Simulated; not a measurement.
# FeV, PBE: a self-consistent calculation at fixed positions

Program: an electronic-structure code (development build), plane waves with its own PAW datasets. The cell is a crystal's, with a point defect. It was generated, and needn't be a real material.

## Input

Lengths are in Å, energies in eV and positions fractional. Keys for the starting density, mixing and convergence are left out.

```yaml
crystal:
  lattice:
    - [2.858606, 0.036477, -0.001428]
    - [0.036477, 2.965207, 0.045522]
    - [-0.001428, 0.045522, 2.869213]
  atoms:
    - { symbol: Fe, position: [0.009315, 0.992609, 0.939723] }
    - { symbol: V, position: [0.431704, 0.520246, 0.470155] }
kpoints:
  mp_grid: { grid: [6, 6, 6], shift: [0.0, 0.0, 0.5] }
magnetization:
  spin_polarized: false
scf:
  occupations: { method: fermi_dirac }
  lower_state_search: "off"
hamiltonian:
  pseudopotentials: { kind: paw }
  xc: pbe
basis:
  ecutwfc: 420
```

## Result

- Free energy: -7393.0269 eV per cell, -3696.5134 eV per atom (its zero depends on the PAW datasets)
- Energy extrapolated to zero smearing: -7392.9684 eV per cell
- Valence electrons: 29
- k-points at the start of the run: 108
- Spin: not polarised

Electrons near each atom are the smooth valence density's integral over a sphere (radii in Å: Fe 1.40, V 1.40). The spheres may overlap, only waves up to 11 Å⁻¹ are summed, and the values aren't ionic charges.

| Atom | Electrons |
|---|---|
| Fe 1 | 16.18 |
| V 2 | 12.62 |

Long-wave Fourier components of the smooth valence density, as the integral over the cell of the density times exp(-iG·r), in electrons:

| h k l | d, Å | Re | Im |
|---|---|---|---|
| 0 1 0 | 2.963 | 3.18 | 1.60 |
| 0 0 1 | 2.868 | 2.45 | 2.65 |
| 1 0 0 | 2.858 | 3.82 | -4.05 |
| 0 1 1 | 2.094 | 13.9 | 3.96 |
| 1 1 0 | 2.083 | 14.3 | 1.66 |
| 1 -1 0 | 2.032 | 13.3 | 2.14 |
| 0 1 -1 | 2.030 | 13.4 | -4.54 |
| 1 0 -1 | 2.026 | 13.2 | -2.22 |
| 1 0 1 | 2.023 | 12.7 | 5.96 |
| 1 1 1 | 1.703 | 2.47 | 0.34 |
| 1 -1 -1 | 1.676 | 1.87 | -4.79 |
| 1 1 -1 | 1.669 | 1.87 | -3.09 |
| 1 -1 1 | 1.641 | 3.21 | -1.13 |
| 0 2 0 | 1.482 | 9.24 | -0.37 |

This state isn't known to be the ground state. Spin polarisation was switched off, and a magnetic state may lie much lower.
